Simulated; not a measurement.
# RbCd4As3, PBE: a self-consistent calculation at fixed positions

Program: an electronic-structure code (development build), plane waves with its own PAW datasets. The cell is strained, with displaced atoms. It was generated, and needn't be a real material.

## Input

Lengths are in Å, energies in eV and positions fractional. Keys for the starting density, mixing and convergence are left out.

```yaml
crystal:
  lattice:
    - [4.507999, -0.036252, -0.0192]
    - [-2.285395, 3.944347, -0.112585]
    - [-2.317302, 0.938607, 11.402859]
  atoms:
    - { symbol: Rb, position: [0.496721, 0.507042, 0.498846] }
    - { symbol: Cd, position: [0.089256, 0.90571, 0.256878] }
    - { symbol: Cd, position: [0.901344, 0.080719, 0.734809] }
    - { symbol: Cd, position: [0.318704, 0.674725, 0.913408] }
    - { symbol: Cd, position: [0.697685, 0.323029, 0.094789] }
    - { symbol: As, position: [0.196419, 0.751372, 0.695457] }
    - { symbol: As, position: [0.783791, 0.203713, 0.30009] }
    - { symbol: As, position: [0.031867, 0.005048, 0.004224] }
kpoints:
  mp_grid: { grid: [5, 5, 2], shift: [0.5, 0.5, 0.5] }
magnetization:
  spin_polarized: false
scf:
  occupations: { method: fermi_dirac }
  lower_state_search: "off"
hamiltonian:
  pseudopotentials: { kind: paw }
  xc: pbe
basis:
  ecutwfc: 420
```

## Result

- Free energy: -50854.6513 eV per cell, -6356.8314 eV per atom (its zero depends on the PAW datasets)
- Energy extrapolated to zero smearing: -50854.6404 eV per cell
- Valence electrons: 134
- k-points at the start of the run: 25
- Spin: not polarised

Electrons near each atom are the smooth valence density's integral over a sphere (radii in Å: Rb 1.40, Cd 1.40, As 1.40). The spheres may overlap, only waves up to 11 Å⁻¹ are summed, and the values aren't ionic charges.

| Atom | Electrons |
|---|---|
| Rb 1 | 7.49 |
| Cd 2 | 18.82 |
| Cd 3 | 18.79 |
| Cd 4 | 18.79 |
| Cd 5 | 18.89 |
| As 6 | 14.19 |
| As 7 | 14.26 |
| As 8 | 14.11 |

Long-wave Fourier components of the smooth valence density, as its integral over the cell times exp(-iG·r), in electrons:

| h k l | d, Å | Re | Im |
|---|---|---|---|
| 0 0 1 | 11.416 | 26.6 | -1.48 |
| 0 0 2 | 5.708 | -21.1 | -3.76 |
| 0 1 0 | 3.923 | 22.2 | 1.41 |
| 1 -1 -1 | 3.899 | 26.3 | -2.69 |
| 1 -1 0 | 3.856 | -11.9 | 1.11 |
| 1 0 0 | 3.838 | 26.5 | -0.69 |
| 1 0 -1 | 3.817 | -16.0 | -2.35 |
| 0 0 3 | 3.805 | 27.6 | 0.61 |
| 0 1 1 | 3.768 | -17.8 | -2.91 |
| 0 1 -1 | 3.655 | 22.2 | 2.06 |
| 1 -1 -2 | 3.543 | 33.7 | -2.38 |
| 1 0 1 | 3.481 | 21.4 | -2.41 |
| 1 -1 1 | 3.449 | -34.4 | -1.45 |
| 1 0 -2 | 3.436 | -41.2 | -0.79 |

This state isn't known to be the ground state.
